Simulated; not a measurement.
# Li3LaBi, PBE: a self-consistent calculation at fixed positions

Program: an electronic-structure code (development build), plane waves with its own PAW datasets. The cell is a crystal's, with a point defect. It was generated, and needn't be a real material.

## Input

Lengths are in Å, energies in eV and positions fractional. Keys for the starting density, mixing and convergence are left out.

```yaml
crystal:
  lattice:
    - [4.643216, -0.068181, -0.039573]
    - [-2.380654, 4.168505, 0.090216]
    - [-0.063497, 0.130493, 7.643524]
  atoms:
    - { symbol: Li, position: [0.361599, 0.659932, 0.657864] }
    - { symbol: Li, position: [0.714039, 0.350576, 0.35874] }
    - { symbol: Li, position: [0.040646, 0.012835, 0.491989] }
    - { symbol: La, position: [0.123586, 0.049282, 0.980688] }
    - { symbol: Bi, position: [0.354975, 0.687677, 0.272253] }
kpoints:
  mp_grid: { grid: [5, 4, 3], shift: [0.0, 0.0, 0.5] }
magnetization:
  spin_polarized: false
scf:
  occupations: { method: methfessel_paxton, width: 0.1842 }
  lower_state_search: "off"
hamiltonian:
  pseudopotentials: { kind: paw }
  xc: pbe
basis:
  ecutwfc: 420
```

## Result

- Free energy: -19261.8369 eV per cell, -3852.3674 eV per atom (its zero depends on the PAW datasets)
- Energy extrapolated to zero smearing: -19261.8350 eV per cell
- Valence electrons: 35
- k-points at the start of the run: 31
- Spin: not polarised

Electrons near each atom are the smooth valence density's integral over a sphere (radii in Å: Li 1.40, La 1.40, Bi 1.40). The spheres may overlap, only waves up to 11 Å⁻¹ are summed, and the values aren't ionic charges.

| Atom | Electrons |
|---|---|
| Li 1 | 2.48 |
| Li 2 | 2.69 |
| Li 3 | 2.48 |
| La 4 | 8.08 |
| Bi 5 | 12.98 |

Long-wave Fourier components of the smooth valence density, as its integral over the cell times exp(-iG·r), in electrons:

| h k l | d, Å | Re | Im |
|---|---|---|---|
| 0 0 1 | 7.639 | 1.30 | -12.2 |
| 0 1 0 | 4.131 | 1.39 | 7.81 |
| 1 -1 0 | 4.097 | 0.14 | 6.42 |
| 1 0 0 | 3.998 | -1.97 | -12.2 |
| 0 0 2 | 3.820 | -3.49 | 4.36 |
| 0 1 1 | 3.686 | 11.2 | 1.62 |
| 1 -1 -1 | 3.658 | -1.17 | -8.86 |
| 0 1 -1 | 3.584 | -1.43 | -6.45 |
| 1 -1 1 | 3.565 | 9.90 | 2.44 |
| 1 0 1 | 3.546 | -0.78 | 2.77 |
| 1 0 -1 | 3.539 | 7.62 | -7.67 |
| 0 1 2 | 2.853 | 9.56 | -8.03 |
| 1 -1 -2 | 2.838 | 7.44 | -7.69 |
| 1 0 2 | 2.765 | 8.09 | 2.91 |

This state isn't known to be the ground state.
